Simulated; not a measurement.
# O2Zn2C, PBE: a self-consistent calculation at fixed positions

Program: an electronic-structure code (development build), plane waves with its own PAW datasets. The cell is a crystal's, with a point defect. It was generated, and needn't be a real material.

## Input

Lengths are in Å, energies in eV and positions fractional. Keys for the starting density, mixing and convergence are left out.

```yaml
crystal:
  lattice:
    - [-2.334342, -0.100347, 2.297796]
    - [2.363741, -0.034457, 2.327195]
    - [0.06589, 4.784009, -0.134804]
  atoms:
    - { symbol: O, position: [0.9877, 0.490266, 0.256508] }
    - { symbol: O, position: [0.518875, 0.978133, 0.763731] }
    - { symbol: Zn, position: [0.970191, 0.043347, 0.9961] }
    - { symbol: Zn, position: [0.535998, 0.507894, 0.519589] }
    - { symbol: C, position: [0.002623, 0.048705, 0.480061] }
kpoints:
  mp_grid: { grid: [6, 5, 4], shift: [0.0, 0.5, 0.5] }
magnetization:
  spin_polarized: false
scf:
  occupations: { method: fermi_dirac }
  lower_state_search: "off"
hamiltonian:
  pseudopotentials: { kind: paw }
  xc: pbe
basis:
  ecutwfc: 420
```

## Result

- Free energy: -8015.5962 eV per cell, -1603.1192 eV per atom (its zero depends on the PAW datasets)
- Energy extrapolated to zero smearing: -8015.5530 eV per cell
- Valence electrons: 40
- k-points at the start of the run: 60
- Spin: not polarised

Electrons near each atom are the smooth valence density's integral over a sphere (radii in Å: O 0.95, Zn 1.40, C 1.06). The spheres may overlap, only waves up to 11 Å⁻¹ are summed, and the values aren't ionic charges.

| Atom | Electrons |
|---|---|
| O 1 | 5.65 |
| O 2 | 5.70 |
| Zn 3 | 11.96 |
| Zn 4 | 11.83 |
| C 5 | 3.45 |

Long-wave Fourier components of the smooth valence density, as its integral over the cell times exp(-iG·r), in electrons:

| h k l | d, Å | Re | Im |
|---|---|---|---|
| 0 0 1 | 4.777 | -2.83 | 1.12 |
| 0 1 0 | 3.316 | 2.13 | -2.31 |
| 1 0 0 | 3.271 | 2.46 | 4.48 |
| 1 0 -1 | 2.778 | 13.6 | 9.12 |
| 0 1 -1 | 2.752 | 15.0 | -9.13 |
| 0 1 1 | 2.697 | 13.3 | 5.28 |
| 1 0 1 | 2.626 | 12.4 | -9.19 |
| 0 0 2 | 2.388 | 8.70 | -0.13 |
| 1 -1 0 | 2.348 | 7.99 | 3.25 |
| 1 1 0 | 2.309 | 8.38 | -3.58 |
| 1 -1 -1 | 2.131 | -1.12 | 3.01 |
| 1 1 -1 | 2.128 | -0.91 | 0.86 |
| 1 -1 1 | 2.084 | -2.63 | 4.76 |
| 1 1 1 | 2.034 | -1.10 | 2.31 |

This state isn't known to be the ground state.
